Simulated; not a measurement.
# P2Ni2In, r2SCAN: a self-consistent calculation at fixed positions

Program: an electronic-structure code (development build), plane waves with its own PAW datasets. The cell is a known structure type with other elements put in, then strained and with its atoms displaced. It was generated, and needn't be a real material.

## Input

Lengths are in Å, energies in eV and positions fractional. Keys for the starting density, mixing and convergence are left out.

```yaml
crystal:
  lattice:
    - [-0.027463, 3.991737, -0.034253]
    - [3.908874, -0.027463, -0.001786]
    - [1.942865, 2.023554, -4.561504]
  atoms:
    - { symbol: P, position: [0.38095, 0.402299, 0.231509] }
    - { symbol: P, position: [0.593698, 0.58677, 0.769445] }
    - { symbol: Ni, position: [0.779917, 0.276961, 0.505033] }
    - { symbol: Ni, position: [0.256853, 0.718417, 0.484953] }
    - { symbol: In, position: [0.003797, 0.975225, 0.042542] }
kpoints:
  mp_grid: { grid: [5, 5, 4], shift: [0.5, 0.0, 0.0] }
magnetization:
  spin_polarized: false
scf:
  occupations: { method: fermi_dirac, width: 0.0425 }
  lower_state_search: "off"
hamiltonian:
  pseudopotentials: { kind: paw }
  xc: r2scan
basis:
  ecutwfc: 500
```

## Result

- Free energy: -18821.2431 eV per cell, -3764.2486 eV per atom (its zero depends on the PAW datasets)
- Energy extrapolated to zero smearing: -18821.2349 eV per cell
- Valence electrons: 59
- k-points at the start of the run: 51
- Spin: not polarised

Electrons near each atom are the smooth valence density's integral over a sphere (radii in Å: P 1.39, Ni 1.38, In 1.40). The spheres may overlap, only waves up to 11 Å⁻¹ are summed, and the values aren't ionic charges.

| Atom | Electrons |
|---|---|
| P 1 | 5.26 |
| P 2 | 5.13 |
| Ni 3 | 18.12 |
| Ni 4 | 18.12 |
| In 5 | 11.44 |

Long-wave Fourier components of the smooth valence density, as its integral over the cell times exp(-iG·r), in electrons:

| h k l | d, Å | Re | Im |
|---|---|---|---|
| 0 0 1 | 4.543 | -21.2 | -3.61 |
| 1 0 1 | 3.678 | 0.84 | -2.47 |
| 1 0 0 | 3.630 | 6.98 | -0.77 |
| 0 1 1 | 3.592 | 12.7 | -0.73 |
| 0 1 0 | 3.589 | -0.92 | 1.13 |
| 1 -1 0 | 2.812 | -16.1 | 2.32 |
| 1 1 1 | 2.773 | -15.1 | 1.14 |
| 1 0 2 | 2.433 | 11.2 | -3.41 |
| 1 -1 1 | 2.404 | 29.8 | -4.96 |
| 0 1 2 | 2.395 | -0.55 | -2.78 |
| 0 1 -1 | 2.393 | 9.18 | 2.44 |
| 1 0 -1 | 2.392 | 6.55 | 1.57 |
| 1 1 2 | 2.381 | 27.5 | -3.20 |
| 1 -1 -1 | 2.379 | 29.3 | -3.29 |

This state isn't known to be the ground state.
